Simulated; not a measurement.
# B6Si2, r2SCAN: a self-consistent calculation at fixed positions

Program: an electronic-structure code (development build), plane waves with its own PAW datasets. The cell is a known structure type with other elements put in, at an estimated volume. It was generated, and needn't be a real material.

## Input

Lengths are in Å, energies in eV and positions fractional. Keys for the starting density, mixing and convergence are left out.

```yaml
crystal:
  lattice:
    - [3.994728, 0.0, 0.0]
    - [0.0, 3.994728, 0.0]
    - [0.0, 0.0, 3.994728]
  atoms:
    - { symbol: B, position: [0.25, 0.0, 0.5] }
    - { symbol: B, position: [0.5, 0.75, 0.0] }
    - { symbol: B, position: [0.75, 0.0, 0.5] }
    - { symbol: B, position: [0.5, 0.25, 0.0] }
    - { symbol: B, position: [0.0, 0.5, 0.75] }
    - { symbol: B, position: [0.0, 0.5, 0.25] }
    - { symbol: Si, position: [0.0, 0.0, 0.0] }
    - { symbol: Si, position: [0.5, 0.5, 0.5] }
kpoints:
  mp_grid: { grid: [5, 5, 5], shift: [0.5, 0.5, 0.5] }
magnetization:
  spin_polarized: false
scf:
  occupations: { method: fermi_dirac }
  lower_state_search: "off"
hamiltonian:
  pseudopotentials: { kind: paw }
  xc: r2scan
basis:
  ecutwfc: 500
```

## Result

- Free energy: -2205.1076 eV per cell, -275.6385 eV per atom (its zero depends on the PAW datasets)
- Energy extrapolated to zero smearing: -2205.0654 eV per cell
- Valence electrons: 26
- k-points at the start of the run: 10
- Spin: not polarised

Electrons near each atom are the smooth valence density's integral over a sphere (radii in Å: B 1.15, Si 1.40). The spheres may overlap, only waves up to 11 Å⁻¹ are summed, and the values aren't ionic charges.

| Atom | Electrons |
|---|---|
| B 1 | 2.89 |
| B 2 | 2.89 |
| B 3 | 2.89 |
| B 4 | 2.89 |
| B 5 | 2.89 |
| B 6 | 2.89 |
| Si 7 | 4.34 |
| Si 8 | 4.34 |

Long-wave Fourier components of the smooth valence density, as its integral over the cell times exp(-iG·r), in electrons:

| h k l | d, Å | Re | Im |
|---|---|---|---|
| 0 1 1 | 2.825 | -0.66 | 0.00 |
| 0 1 -1 | 2.825 | -0.66 | 0.00 |
| 1 0 1 | 2.825 | -0.66 | 0.00 |
| 1 0 -1 | 2.825 | -0.66 | 0.00 |
| 1 1 0 | 2.825 | -0.66 | 0.00 |
| 1 -1 0 | 2.825 | -0.66 | 0.00 |
| 0 0 2 | 1.997 | 0.99 | 0.00 |
| 0 2 0 | 1.997 | 0.99 | 0.00 |
| 2 0 0 | 1.997 | 0.99 | 0.00 |
| 0 1 2 | 1.786 | 0.95 | 0.00 |
| 0 1 -2 | 1.786 | 0.95 | 0.00 |
| 0 2 1 | 1.786 | -0.95 | 0.00 |
| 0 2 -1 | 1.786 | -0.95 | 0.00 |
| 1 0 2 | 1.786 | -0.95 | 0.00 |

This state isn't known to be the ground state.
